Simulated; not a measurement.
# ZnI2, PBE: a self-consistent calculation at fixed positions

Program: an electronic-structure code (development build), plane waves with its own PAW datasets. The cell matches entry 9009137 of the Crystallography Open Database, at 1.038 times its volume per atom.

## Input

Lengths are in Å, energies in eV and positions fractional. Keys for the starting density, mixing and convergence are left out.

```yaml
crystal:
  lattice:
    - [4.303124, 0.0, 0.0]
    - [-2.151562, 3.726616, 0.0]
    - [-2.151562, 1.242205, 7.256251]
  atoms:
    - { symbol: Zn, position: [0.0, 0.0, 0.0] }
    - { symbol: I, position: [0.25, 0.75, 0.75] }
    - { symbol: I, position: [0.75, 0.25, 0.25] }
kpoints:
  mp_grid: { grid: [5, 5, 3], shift: [0.0, 0.0, 0.0] }
magnetization:
  spin_polarized: false
scf:
  occupations: { method: gaussian, width: 0.0396 }
  lower_state_search: "off"
hamiltonian:
  pseudopotentials: { kind: paw }
  xc: pbe
basis:
  ecutwfc: 420
```

## Result

- Free energy: -18345.9187 eV per cell, -6115.3062 eV per atom (its zero depends on the PAW datasets)
- Energy extrapolated to zero smearing: -18345.9187 eV per cell
- Valence electrons: 46
- k-points at the start of the run: 24
- Spin: not polarised

Electrons near each atom are the smooth valence density's integral over a sphere (radii in Å: Zn 1.40, I 1.40). The spheres may overlap, only waves up to 11 Å⁻¹ are summed, and the values aren't ionic charges.

| Atom | Electrons |
|---|---|
| Zn 1 | 10.69 |
| I 2 | 15.02 |
| I 3 | 15.02 |

Long-wave Fourier components of the smooth valence density, as the integral over the cell of the density times exp(-iG·r), in electrons:

| h k l | d, Å | Re | Im |
|---|---|---|---|
| 0 0 1 | 7.256 | 11.0 | 0.00 |
| 0 1 0 | 3.673 | 9.15 | 0.00 |
| 1 -1 -1 | 3.673 | 9.15 | 0.00 |
| 1 0 0 | 3.673 | 9.15 | 0.00 |
| 0 0 2 | 3.628 | -14.2 | 0.00 |
| 0 1 1 | 3.526 | -13.9 | 0.00 |
| 1 -1 0 | 3.526 | -13.9 | 0.00 |
| 1 0 -1 | 3.526 | -13.9 | 0.00 |
| 0 1 -1 | 3.075 | 29.0 | 0.00 |
| 1 -1 -2 | 3.075 | 29.0 | 0.00 |
| 1 0 1 | 3.075 | 29.0 | 0.00 |
| 0 1 2 | 2.831 | 8.01 | 0.00 |
| 1 0 -2 | 2.831 | 8.01 | 0.00 |
| 1 -1 1 | 2.831 | 8.01 | 0.00 |

This state isn't known to be the ground state.
